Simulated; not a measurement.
# KF6Cr, PBE: a self-consistent calculation at fixed positions

Program: an electronic-structure code (development build), plane waves with its own PAW datasets. The cell is a known structure type with other elements put in, then strained and with its atoms displaced. It was generated, and needn't be a real material.

## Input

Lengths are in Å, energies in eV and positions fractional. Keys for the starting density, mixing and convergence are left out.

```yaml
crystal:
  lattice:
    - [3.657801, 2.163336, 2.427122]
    - [-3.605957, 2.131099, 2.375939]
    - [-0.001995, -4.255605, 2.367003]
  atoms:
    - { symbol: K, position: [0.511801, 0.522437, 0.455136] }
    - { symbol: F, position: [0.24562, 0.90679, 0.293377] }
    - { symbol: F, position: [0.279359, 0.261221, 0.926874] }
    - { symbol: F, position: [0.890237, 0.27453, 0.21848] }
    - { symbol: F, position: [0.716437, 0.129996, 0.798786] }
    - { symbol: F, position: [0.088279, 0.711122, 0.722084] }
    - { symbol: F, position: [0.713496, 0.774863, 0.085868] }
    - { symbol: Cr, position: [0.023458, 0.986738, 0.989147] }
kpoints:
  mp_grid: { grid: [4, 4, 4], shift: [0.0, 0.0, 0.5] }
magnetization:
  spin_polarized: false
scf:
  occupations: { method: fermi_dirac, width: 0.0363 }
  lower_state_search: "off"
hamiltonian:
  pseudopotentials: { kind: paw }
  xc: pbe
basis:
  ecutwfc: 420
```

## Result

- Free energy: -9767.1885 eV per cell, -1220.8986 eV per atom (its zero depends on the PAW datasets)
- Energy extrapolated to zero smearing: -9767.1503 eV per cell
- Valence electrons: 65
- k-points at the start of the run: 32
- Spin: not polarised

Electrons near each atom are the smooth valence density's integral over a sphere (radii in Å: K 1.40, F 0.96, Cr 1.40). The spheres may overlap, only waves up to 11 Å⁻¹ are summed, and the values aren't ionic charges.

| Atom | Electrons |
|---|---|
| K 1 | 7.84 |
| F 2 | 6.65 |
| F 3 | 6.65 |
| F 4 | 6.66 |
| F 5 | 6.63 |
| F 6 | 6.64 |
| F 7 | 6.65 |
| Cr 8 | 14.89 |

Long-wave Fourier components of the smooth valence density, as its integral over the cell times exp(-iG·r), in electrons:

| h k l | d, Å | Re | Im |
|---|---|---|---|
| 1 0 0 | 4.792 | 10.9 | -0.51 |
| 0 0 1 | 4.750 | 16.2 | -1.68 |
| 0 1 0 | 4.714 | 12.1 | 0.53 |
| 1 0 -1 | 3.694 | 11.8 | 0.88 |
| 0 1 -1 | 3.666 | 14.4 | -4.81 |
| 1 -1 0 | 3.631 | 10.1 | -2.42 |
| 1 1 0 | 3.142 | 14.4 | -0.24 |
| 1 0 1 | 3.124 | 13.0 | 3.79 |
| 0 1 1 | 3.097 | 16.0 | -4.04 |
| 1 1 -1 | 2.935 | 14.3 | 3.43 |
| 1 -1 1 | 2.889 | 13.8 | -0.25 |
| 1 -1 -1 | 2.881 | 10.4 | 4.65 |
| 2 0 0 | 2.396 | -3.30 | -4.98 |
| 1 1 1 | 2.390 | -20.4 | 0.54 |

This state isn't known to be the ground state.
